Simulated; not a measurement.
# Zn2W4Pt8, revPBE: a self-consistent calculation at fixed positions

Program: an electronic-structure code (development build), plane waves with its own PAW datasets. The cell is a known structure type with other elements put in, at an estimated volume. It was generated, and needn't be a real material.

## Input

Lengths are in Å, energies in eV and positions fractional. Keys for the starting density, mixing and convergence are left out.

```yaml
crystal:
  lattice:
    - [0.0, 4.78404606, 4.78404606]
    - [4.78404606, 0.0, 4.78404606]
    - [4.78404606, 4.78404606, 0.0]
  atoms:
    - { symbol: Zn, position: [0.0, 0.0, 0.0] }
    - { symbol: Zn, position: [0.25, 0.25, 0.25] }
    - { symbol: W, position: [0.625, 0.625, 0.625] }
    - { symbol: W, position: [0.125, 0.625, 0.625] }
    - { symbol: W, position: [0.625, 0.625, 0.125] }
    - { symbol: W, position: [0.625, 0.125, 0.625] }
    - { symbol: Pt, position: [0.3899, 0.3899, 0.3899] }
    - { symbol: Pt, position: [0.4197, 0.8601, 0.8601] }
    - { symbol: Pt, position: [0.3899, 0.3899, 0.8303] }
    - { symbol: Pt, position: [0.8601, 0.4197, 0.8601] }
    - { symbol: Pt, position: [0.8303, 0.3899, 0.3899] }
    - { symbol: Pt, position: [0.8601, 0.8601, 0.8601] }
    - { symbol: Pt, position: [0.3899, 0.8303, 0.3899] }
    - { symbol: Pt, position: [0.8601, 0.8601, 0.4197] }
kpoints:
  mp_grid: { grid: [3, 3, 3], shift: [0.0, 0.0, 0.0] }
magnetization:
  spin_polarized: false
scf:
  occupations: { method: gaussian, width: 0.0128 }
  lower_state_search: "off"
hamiltonian:
  pseudopotentials: { kind: paw }
  xc: revpbe
basis:
  ecutwfc: 420
```

## Result

- Free energy: -148453.9071 eV per cell, -10603.8505 eV per atom (its zero depends on the PAW datasets)
- Energy extrapolated to zero smearing: -148453.9055 eV per cell
- Valence electrons: 224
- k-points at the start of the run: 4
- Spin: not polarised

Electrons near each atom are the smooth valence density's integral over a sphere (radii in Å: Zn 1.40, W 1.40, Pt 1.40). The spheres may overlap, only waves up to 11 Å⁻¹ are summed, and the values aren't ionic charges.

| Atom | Electrons |
|---|---|
| Zn 1 | 12.13 |
| Zn 2 | 12.13 |
| W 3 | 14.23 |
| W 4 | 14.23 |
| W 5 | 14.23 |
| W 6 | 14.23 |
| Pt 7 | 17.95 |
| Pt 8 | 17.95 |
| Pt 9 | 17.95 |
| Pt 10 | 17.95 |
| Pt 11 | 17.95 |
| Pt 12 | 17.95 |
| Pt 13 | 17.95 |
| Pt 14 | 17.95 |

Long-wave Fourier components of the smooth valence density, as its integral over the cell times exp(-iG·r), in electrons:

| h k l | d, Å | Re | Im |
|---|---|---|---|
| 0 0 1 | 5.524 | -17.5 | 17.5 |
| 0 1 0 | 5.524 | -17.5 | 17.5 |
| 1 0 0 | 5.524 | -17.5 | 17.5 |
| 1 1 1 | 5.524 | -17.5 | -17.5 |
| 0 1 -1 | 3.383 | 21.3 | 0.00 |
| 1 0 -1 | 3.383 | 21.3 | 0.00 |
| 1 1 2 | 3.383 | 21.3 | 0.00 |
| 1 -1 0 | 3.383 | 21.3 | 0.00 |
| 1 2 1 | 3.383 | 21.3 | 0.00 |
| 2 1 1 | 3.383 | 21.3 | 0.00 |
| 0 1 2 | 2.885 | 15.3 | 15.3 |
| 0 2 1 | 2.885 | 15.3 | 15.3 |
| 1 0 2 | 2.885 | 15.3 | 15.3 |
| 1 1 -1 | 2.885 | 15.3 | -15.3 |

This state isn't known to be the ground state.
